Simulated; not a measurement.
# Pt3SSn4Sr4, a composed functional: a self-consistent calculation at fixed positions

Program: an electronic-structure code (development build), plane waves with its own PAW datasets. The cell is a crystal's, with a point defect. It was generated, and needn't be a real material.

## Input

Lengths are in Å, energies in eV and positions fractional. Keys for the starting density, mixing and convergence are left out.

```yaml
crystal:
  lattice:
    - [7.526657, -0.115663, -0.045379]
    - [-0.071251, 4.744887, -0.037401]
    - [-0.047486, -0.063532, 8.071811]
  atoms:
    - { symbol: Pt, position: [0.302137, 0.231508, 0.405437] }
    - { symbol: Pt, position: [0.21255, 0.705482, 0.908652] }
    - { symbol: Pt, position: [0.797874, 0.219386, 0.097969] }
    - { symbol: S, position: [0.701992, 0.757208, 0.593052] }
    - { symbol: Sn, position: [0.17147, 0.25218, 0.065393] }
    - { symbol: Sn, position: [0.348656, 0.733101, 0.552345] }
    - { symbol: Sn, position: [0.658741, 0.259425, 0.407374] }
    - { symbol: Sn, position: [0.861107, 0.710527, 0.882496] }
    - { symbol: Sr, position: [0.025882, 0.270927, 0.686358] }
    - { symbol: Sr, position: [0.476997, 0.757107, 0.209287] }
    - { symbol: Sr, position: [0.519734, 0.25615, 0.808214] }
    - { symbol: Sr, position: [0.987313, 0.789288, 0.316011] }
kpoints:
  mp_grid: { grid: [3, 4, 3], shift: [0.0, 0.5, 0.0] }
magnetization:
  spin_polarized: false
scf:
  occupations: { method: fermi_dirac }
  lower_state_search: "off"
hamiltonian:
  pseudopotentials: { kind: paw }
  xc:
    exchange: { pbe: { weight: 1.0, kappa: 1.058, mu: 0.1482 } }
    correlation: pbesol
total_charge: 2
basis:
  ecutwfc: 420
```

## Result

- Free energy: -76140.6926 eV per cell, -6345.0577 eV per atom (its zero depends on the PAW datasets)
- Energy extrapolated to zero smearing: -76140.5926 eV per cell
- Valence electrons: 154
- k-points at the start of the run: 18
- Spin: not polarised

Electrons near each atom are the smooth valence density's integral over a sphere (radii in Å: Pt 1.40, S 1.32, Sn 1.40, Sr 1.40). The spheres may overlap, only waves up to 11 Å⁻¹ are summed, and the values aren't ionic charges.

| Atom | Electrons |
|---|---|
| Pt 1 | 17.00 |
| Pt 2 | 16.98 |
| Pt 3 | 16.84 |
| S 4 | 5.27 |
| Sn 5 | 12.30 |
| Sn 6 | 12.33 |
| Sn 7 | 12.27 |
| Sn 8 | 12.26 |
| Sr 9 | 8.10 |
| Sr 10 | 8.11 |
| Sr 11 | 8.03 |
| Sr 12 | 8.03 |

Long-wave Fourier components of the smooth valence density, as its integral over the cell times exp(-iG·r), in electrons:

| h k l | d, Å | Re | Im |
|---|---|---|---|
| 0 0 1 | 8.071 | 6.29 | -6.68 |
| 1 0 0 | 7.524 | 1.80 | -13.0 |
| 1 0 -1 | 5.537 | 19.7 | 0.53 |
| 1 0 1 | 5.470 | 27.8 | 11.8 |
| 0 1 0 | 4.743 | -3.16 | -11.1 |
| 0 1 -1 | 4.118 | 17.7 | 13.1 |
| 1 -1 0 | 4.069 | -10.2 | 0.26 |
| 0 1 1 | 4.061 | -24.1 | -4.31 |
| 0 0 2 | 4.035 | 17.7 | 15.6 |
| 1 1 0 | 3.958 | 8.67 | 6.86 |
| 2 0 0 | 3.762 | -27.2 | 8.50 |
| 1 -1 1 | 3.643 | -6.62 | 1.92 |
| 1 -1 -1 | 3.623 | -10.4 | 9.22 |
| 1 1 -1 | 3.582 | 7.97 | 5.09 |

This state isn't known to be the ground state.
